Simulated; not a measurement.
# MgSbF6, PBE: a self-consistent calculation at fixed positions

Program: an electronic-structure code (development build), plane waves with its own PAW datasets. The cell is a known structure type with other elements put in, at an estimated volume. It was generated, and needn't be a real material.

## Input

Lengths are in Å, energies in eV and positions fractional. Keys for the starting density, mixing and convergence are left out.

```yaml
crystal:
  lattice:
    - [2.635823, 4.565376, 0.0]
    - [-2.635823, 4.565376, 0.0]
    - [-2.635823, 1.521789, 4.672516]
  atoms:
    - { symbol: Mg, position: [0.0, 0.0, 0.0] }
    - { symbol: Sb, position: [0.5, 0.0, 0.5] }
    - { symbol: F, position: [0.239, 0.859, 0.76] }
    - { symbol: F, position: [0.902, 0.479, 0.76] }
    - { symbol: F, position: [0.619, 0.142, 0.76] }
    - { symbol: F, position: [0.761, 0.141, 0.24] }
    - { symbol: F, position: [0.098, 0.521, 0.24] }
    - { symbol: F, position: [0.381, 0.858, 0.24] }
kpoints:
  mp_grid: { grid: [4, 5, 4], shift: [0.0, 0.0, 0.0] }
magnetization:
  spin_polarized: false
scf:
  occupations: { method: fermi_dirac }
  lower_state_search: "off"
hamiltonian:
  pseudopotentials: { kind: paw }
  xc: pbe
basis:
  ecutwfc: 420
```

## Result

- Free energy: -13262.8185 eV per cell, -1657.8523 eV per atom (its zero depends on the PAW datasets)
- Energy extrapolated to zero smearing: -13262.7610 eV per cell
- Valence electrons: 67
- k-points at the start of the run: 42
- Spin: not polarised

Electrons near each atom are the smooth valence density's integral over a sphere (radii in Å: Mg 1.40, Sb 1.40, F 0.96). The spheres may overlap, only waves up to 11 Å⁻¹ are summed, and the values aren't ionic charges.

| Atom | Electrons |
|---|---|
| Mg 1 | 9.87 |
| Sb 2 | 12.90 |
| F 3 | 6.69 |
| F 4 | 6.69 |
| F 5 | 6.69 |
| F 6 | 6.69 |
| F 7 | 6.69 |
| F 8 | 6.69 |

Long-wave Fourier components of the smooth valence density, as its integral over the cell times exp(-iG·r), in electrons:

| h k l | d, Å | Re | Im |
|---|---|---|---|
| 0 0 1 | 4.673 | -0.64 | 0.00 |
| 1 0 0 | 4.341 | -0.92 | 0.00 |
| 1 1 0 | 4.341 | -0.92 | 0.00 |
| 0 1 1 | 4.341 | -0.92 | 0.00 |
| 1 0 -1 | 3.825 | 21.0 | 0.00 |
| 1 1 1 | 3.825 | 21.0 | 0.00 |
| 0 1 0 | 3.825 | 21.0 | 0.00 |
| 1 0 1 | 2.780 | 12.4 | 0.00 |
| 0 1 2 | 2.780 | 12.4 | 0.00 |
| 1 1 -1 | 2.780 | 12.4 | 0.00 |
| 2 1 0 | 2.636 | -0.17 | 0.00 |
| 1 -1 -1 | 2.636 | -0.17 | 0.00 |
| 1 2 1 | 2.636 | -0.17 | 0.00 |
| 1 1 2 | 2.389 | -1.92 | 0.00 |

This state isn't known to be the ground state.
